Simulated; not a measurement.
# HfP, HSE06: a self-consistent calculation at fixed positions

Program: an electronic-structure code (development build), plane waves with its own PAW datasets. The cell is a known structure type with other elements put in, then strained and with its atoms displaced. It was generated, and needn't be a real material.

## Input

Lengths are in Å, energies in eV and positions fractional. Keys for the starting density, mixing and convergence are left out.

```yaml
crystal:
  lattice:
    - [8.5e-05, 2.700859, 2.701714]
    - [2.698973, 0.001562, 2.700237]
    - [2.701225, 2.701634, -0.00069]
  atoms:
    - { symbol: Hf, position: [0.975814, 0.997241, 0.026034] }
    - { symbol: P, position: [0.469506, 0.513692, 0.479562] }
kpoints:
  mp_grid: { grid: [4, 4, 4], shift: [0, 0, 0] }
magnetization:
  spin_polarized: false
scf:
  occupations: { method: fermi_dirac }
hamiltonian:
  pseudopotentials: { kind: paw }
  xc: hse06
basis:
  ecutwfc: 420
```

## Result

The hybrid ran on the mesh above. Its free energy and density were then corrected to a 6×6×6 mesh, by adding the change that a PBE run showed between the two meshes.

- Free energy: -16480.1789 eV per cell, -8240.0894 eV per atom (its zero depends on the PAW datasets)
- Valence electrons: 31
- k-points at the start of the run: 36
- Spin: not polarised

Electrons near each atom are the smooth valence density's integral over a sphere (radii in Å: Hf 1.40, P 1.39). The spheres may overlap, only waves up to 11 Å⁻¹ are summed, and the values aren't ionic charges.

| Atom | Electrons |
|---|---|
| Hf 1 | 23.84 |
| P 2 | 4.83 |

Long-wave Fourier components of the smooth valence density, as the integral over the cell of the density times exp(-iG·r), in electrons:

| h k l | d, Å | Re | Im |
|---|---|---|---|
| 0 0 1 | 3.120 | 15.5 | -3.19 |
| 1 1 1 | 3.119 | 15.8 | -0.40 |
| 1 0 0 | 3.119 | 15.6 | 2.30 |
| 0 1 0 | 3.116 | 15.7 | 0.49 |
| 1 1 0 | 2.701 | 17.2 | 2.85 |
| 1 0 1 | 2.700 | 17.3 | 0.23 |
| 0 1 1 | 2.700 | 17.2 | -2.29 |
| 1 0 -1 | 1.910 | 11.1 | 3.56 |
| 1 1 2 | 1.910 | 11.5 | -1.71 |
| 2 1 1 | 1.910 | 11.5 | 1.89 |
| 0 1 -1 | 1.909 | 11.5 | 2.00 |
| 1 2 1 | 1.909 | 11.6 | 0.30 |
| 1 -1 0 | 1.909 | 11.5 | 1.59 |
| 2 1 0 | 1.629 | 8.81 | 2.91 |

This state isn't known to be the ground state.
